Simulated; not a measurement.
# Ta2Se6Zn2, r2SCAN: a self-consistent calculation at fixed positions

Program: an electronic-structure code (development build), plane waves with its own PAW datasets. The cell is a known structure type with other elements put in, at an estimated volume. It was generated, and needn't be a real material.

## Input

Lengths are in Å, energies in eV and positions fractional. Keys for the starting density, mixing and convergence are left out.

```yaml
crystal:
  lattice:
    - [3.448715, 0.0, 0.0]
    - [1.724358, -7.182891, 0.0]
    - [0.0, 0.0, -7.916669]
  atoms:
    - { symbol: Ta, position: [0.2621, 0.4758, 0.75] }
    - { symbol: Ta, position: [0.7379, 0.5242, 0.25] }
    - { symbol: Se, position: [0.893, 0.214, 0.75] }
    - { symbol: Se, position: [0.107, 0.786, 0.25] }
    - { symbol: Zn, position: [0.0, 0.0, 0.5] }
    - { symbol: Zn, position: [0.0, 0.0, 0.0] }
    - { symbol: Se, position: [0.672, 0.656, 0.575] }
    - { symbol: Se, position: [0.328, 0.344, 0.075] }
    - { symbol: Se, position: [0.328, 0.344, 0.425] }
    - { symbol: Se, position: [0.672, 0.656, 0.925] }
kpoints:
  mp_grid: { grid: [5, 3, 3], shift: [0.0, 0.0, 0.0] }
magnetization:
  spin_polarized: false
scf:
  occupations: { method: fermi_dirac }
  lower_state_search: "off"
hamiltonian:
  pseudopotentials: { kind: paw }
  xc: r2scan
basis:
  ecutwfc: 500
```

## Result

- Free energy: -59413.4603 eV per cell, -5941.3460 eV per atom (its zero depends on the PAW datasets)
- Energy extrapolated to zero smearing: -59413.3920 eV per cell
- Valence electrons: 146
- k-points at the start of the run: 16
- Spin: not polarised

Electrons near each atom are the smooth valence density's integral over a sphere (radii in Å: Ta 1.40, Se 1.40, Zn 1.40). The spheres may overlap, only waves up to 11 Å⁻¹ are summed, and the values aren't ionic charges.

| Atom | Electrons |
|---|---|
| Ta 1 | 11.46 |
| Ta 2 | 11.46 |
| Se 3 | 15.32 |
| Se 4 | 15.32 |
| Zn 5 | 10.99 |
| Zn 6 | 10.99 |
| Se 7 | 15.28 |
| Se 8 | 15.28 |
| Se 9 | 15.28 |
| Se 10 | 15.28 |

Long-wave Fourier components of the smooth valence density, as its integral over the cell times exp(-iG·r), in electrons:

| h k l | d, Å | Re | Im |
|---|---|---|---|
| 0 1 0 | 7.183 | -26.5 | 0.00 |
| 0 1 1 | 5.320 | 9.22 | 0.00 |
| 0 1 -1 | 5.320 | -9.22 | 0.00 |
| 0 0 2 | 3.958 | 6.42 | 0.00 |
| 0 2 0 | 3.591 | -6.82 | 0.00 |
| 0 1 2 | 3.467 | 12.2 | 0.00 |
| 0 1 -2 | 3.467 | 12.2 | 0.00 |
| 1 0 0 | 3.353 | 12.9 | 0.00 |
| 1 1 0 | 3.353 | 12.9 | 0.00 |
| 0 2 1 | 3.271 | 25.1 | 0.00 |
| 0 2 -1 | 3.271 | -25.1 | 0.00 |
| 1 0 1 | 3.088 | -18.1 | 0.00 |
| 1 0 -1 | 3.088 | 18.1 | 0.00 |
| 1 1 1 | 3.088 | 18.1 | 0.00 |

This state isn't known to be the ground state.
